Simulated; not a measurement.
# Hf2Si2Se2, PBE: a self-consistent calculation at fixed positions

Program: an electronic-structure code (development build), plane waves with its own PAW datasets. The cell is strained, with displaced atoms. It was generated, and needn't be a real material.

## Input

Lengths are in Å, energies in eV and positions fractional. Keys for the starting density, mixing and convergence are left out.

```yaml
crystal:
  lattice:
    - [3.560359, 0.115882, -0.023055]
    - [0.115882, 3.447696, -0.052562]
    - [-0.052841, -0.120474, 8.136085]
  atoms:
    - { symbol: Hf, position: [0.99718, 0.493279, 0.253745] }
    - { symbol: Hf, position: [0.502957, 0.001095, 0.738058] }
    - { symbol: Si, position: [0.013594, 0.926515, 0.020091] }
    - { symbol: Si, position: [0.53231, 0.518329, 0.991088] }
    - { symbol: Se, position: [0.966979, 0.56272, 0.593738] }
    - { symbol: Se, position: [0.536733, 0.989072, 0.397259] }
kpoints:
  mp_grid: { grid: [5, 5, 3], shift: [0.0, 0.0, 0.5] }
magnetization:
  spin_polarized: false
scf:
  occupations: { method: gaussian, width: 0.0129 }
  lower_state_search: "off"
hamiltonian:
  pseudopotentials: { kind: paw }
  xc: pbe
basis:
  ecutwfc: 420
```

## Result

- Free energy: -43656.2043 eV per cell, -7276.0341 eV per atom (its zero depends on the PAW datasets)
- Energy extrapolated to zero smearing: -43656.2043 eV per cell
- Valence electrons: 92
- k-points at the start of the run: 38
- Spin: not polarised

Electrons near each atom are the smooth valence density's integral over a sphere (radii in Å: Hf 1.40, Si 1.40, Se 1.40). The spheres may overlap, only waves up to 11 Å⁻¹ are summed, and the values aren't ionic charges.

| Atom | Electrons |
|---|---|
| Hf 1 | 24.29 |
| Hf 2 | 24.17 |
| Si 3 | 3.92 |
| Si 4 | 3.86 |
| Se 5 | 15.41 |
| Se 6 | 15.38 |

Long-wave Fourier components of the smooth valence density, as its integral over the cell times exp(-iG·r), in electrons:

| h k l | d, Å | Re | Im |
|---|---|---|---|
| 0 0 1 | 8.133 | -20.1 | -1.00 |
| 0 0 2 | 4.066 | -28.3 | -1.92 |
| 1 0 0 | 3.554 | 0.12 | 6.13 |
| 0 1 0 | 3.441 | 0.71 | 5.35 |
| 1 0 -1 | 3.271 | 0.33 | 20.1 |
| 1 0 1 | 3.243 | 0.78 | -27.8 |
| 0 1 -1 | 3.203 | 1.13 | -26.8 |
| 0 1 1 | 3.136 | -3.91 | 19.6 |
| 0 0 3 | 2.711 | 11.8 | 0.69 |
| 1 0 -2 | 2.692 | 1.17 | 16.7 |
| 0 1 -2 | 2.666 | -3.78 | -12.0 |
| 1 0 2 | 2.661 | 0.59 | -14.8 |
| 0 1 2 | 2.590 | 2.28 | 17.3 |
| 1 1 0 | 2.558 | -48.9 | 2.88 |

This state isn't known to be the ground state.
